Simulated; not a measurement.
# Si2LuCo2, r2SCAN: a self-consistent calculation at fixed positions

Program: an electronic-structure code (development build), plane waves with its own PAW datasets. The cell is a known structure type with other elements put in, then strained and with its atoms displaced. It was generated, and needn't be a real material.

## Input

Lengths are in Å, energies in eV and positions fractional. Keys for the starting density, mixing and convergence are left out.

```yaml
crystal:
  lattice:
    - [-0.004196, 4.089729, 0.005768]
    - [4.105694, -0.004196, -0.007806]
    - [2.059886, 2.036015, -4.804307]
  atoms:
    - { symbol: Si, position: [0.371726, 0.371406, 0.250471] }
    - { symbol: Si, position: [0.644944, 0.640774, 0.72805] }
    - { symbol: Lu, position: [0.991187, 0.999026, 0.000732] }
    - { symbol: Co, position: [0.76074, 0.240994, 0.511374] }
    - { symbol: Co, position: [0.253167, 0.760722, 0.495761] }
kpoints:
  mp_grid: { grid: [5, 5, 4], shift: [0.0, 0.0, 0.5] }
magnetization:
  spin_polarized: false
scf:
  occupations: { method: fermi_dirac }
  lower_state_search: "off"
hamiltonian:
  pseudopotentials: { kind: paw }
  xc: r2scan
basis:
  ecutwfc: 500
```

## Result

- Free energy: -26287.8642 eV per cell, -5257.5728 eV per atom (its zero depends on the PAW datasets)
- Energy extrapolated to zero smearing: -26287.8043 eV per cell
- Valence electrons: 67
- k-points at the start of the run: 50
- Spin: not polarised

Electrons near each atom are the smooth valence density's integral over a sphere (radii in Å: Si 1.40, Lu 1.40, Co 1.39). The spheres may overlap, only waves up to 11 Å⁻¹ are summed, and the values aren't ionic charges.

| Atom | Electrons |
|---|---|
| Si 1 | 3.55 |
| Si 2 | 3.67 |
| Lu 3 | 22.75 |
| Co 4 | 16.88 |
| Co 5 | 16.87 |

Long-wave Fourier components of the smooth valence density, as its integral over the cell times exp(-iG·r), in electrons:

| h k l | d, Å | Re | Im |
|---|---|---|---|
| 0 0 1 | 4.803 | -9.30 | 0.56 |
| 0 1 1 | 3.780 | 16.4 | -0.04 |
| 0 1 0 | 3.770 | 18.6 | 0.20 |
| 1 0 0 | 3.767 | 17.5 | 1.17 |
| 1 0 1 | 3.759 | 14.6 | 1.08 |
| 1 -1 0 | 2.900 | -6.08 | 1.76 |
| 1 1 1 | 2.894 | -6.15 | 2.70 |
| 0 1 2 | 2.530 | 15.4 | 0.08 |
| 1 0 -1 | 2.525 | 16.7 | 0.80 |
| 0 1 -1 | 2.520 | 13.6 | 0.03 |
| 1 0 2 | 2.518 | 18.9 | 0.53 |
| 1 -1 -1 | 2.488 | 37.6 | 0.46 |
| 1 1 2 | 2.480 | 37.5 | -1.33 |
| 1 1 0 | 2.478 | 37.4 | -0.17 |

This state isn't known to be the ground state.
